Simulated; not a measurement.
# Tl8Pt4, r2SCAN: a self-consistent calculation at fixed positions

Program: an electronic-structure code (development build), plane waves with its own PAW datasets. The cell is a crystal's, with a point defect. It was generated, and needn't be a real material.

## Input

Lengths are in Å, energies in eV and positions fractional. Keys for the starting density, mixing and convergence are left out.

```yaml
crystal:
  lattice:
    - [0.014958, 6.891562, 5.618348]
    - [3.439883, -3.44995, 2.823453]
    - [3.444189, 3.459582, -2.816924]
  atoms:
    - { symbol: Tl, position: [0.128813, 0.133746, 0.875469] }
    - { symbol: Pt, position: [0.624706, 0.631946, 0.378941] }
    - { symbol: Pt, position: [0.370637, 0.376722, 0.621322] }
    - { symbol: Pt, position: [0.873044, 0.872245, 0.119232] }
    - { symbol: Tl, position: [0.332053, 0.822509, 0.489973] }
    - { symbol: Tl, position: [0.825978, 0.331139, 0.989446] }
    - { symbol: Tl, position: [0.080368, 0.255515, 0.417979] }
    - { symbol: Tl, position: [0.577255, 0.76484, 0.925609] }
    - { symbol: Tl, position: [0.169268, 0.670859, 0.011749] }
    - { symbol: Tl, position: [0.67065, 0.183037, 0.512749] }
    - { symbol: Pt, position: [0.413968, 0.240323, 0.082924] }
    - { symbol: Tl, position: [0.917997, 0.748081, 0.584674] }
kpoints:
  mp_grid: { grid: [2, 4, 4], shift: [0.5, 0.5, 0.0] }
magnetization:
  spin_polarized: false
scf:
  occupations: { method: gaussian, width: 0.0112 }
  lower_state_search: "off"
hamiltonian:
  pseudopotentials: { kind: paw }
  xc: r2scan
basis:
  ecutwfc: 500
```

## Result

- Free energy: -141814.6302 eV per cell, -11817.8859 eV per atom (its zero depends on the PAW datasets)
- Energy extrapolated to zero smearing: -141814.6302 eV per cell
- Valence electrons: 176
- k-points at the start of the run: 16
- Spin: not polarised

Electrons near each atom are the smooth valence density's integral over a sphere (radii in Å: Tl 1.40, Pt 1.40). The spheres may overlap, only waves up to 11 Å⁻¹ are summed, and the values aren't ionic charges.

| Atom | Electrons |
|---|---|
| Tl 1 | 11.54 |
| Pt 2 | 16.96 |
| Pt 3 | 16.96 |
| Pt 4 | 17.00 |
| Tl 5 | 11.32 |
| Tl 6 | 11.33 |
| Tl 7 | 11.36 |
| Tl 8 | 11.28 |
| Tl 9 | 11.35 |
| Tl 10 | 11.30 |
| Pt 11 | 16.78 |
| Tl 12 | 11.35 |

Long-wave Fourier components of the smooth valence density, as its integral over the cell times exp(-iG·r), in electrons:

| h k l | d, Å | Re | Im |
|---|---|---|---|
| 1 0 0 | 8.710 | -8.19 | 0.36 |
| 0 0 1 | 5.408 | 1.01 | -5.76 |
| 0 1 0 | 5.407 | -3.48 | -1.17 |
| 1 0 1 | 4.880 | 26.1 | 0.74 |
| 1 -1 0 | 4.867 | 34.4 | -2.91 |
| 0 1 -1 | 4.369 | 3.17 | 0.97 |
| 1 1 0 | 4.362 | -3.49 | 8.42 |
| 2 0 0 | 4.355 | -0.06 | 9.39 |
| 1 0 -1 | 4.354 | -1.20 | 0.11 |
| 1 -1 1 | 4.263 | -4.09 | -8.70 |
| 1 1 -1 | 3.624 | -2.06 | 5.11 |
| 2 0 1 | 3.624 | 0.10 | 5.18 |
| 2 -1 0 | 3.613 | -4.93 | 3.63 |
| 2 -1 1 | 3.450 | 14.5 | 5.23 |

This state isn't known to be the ground state.
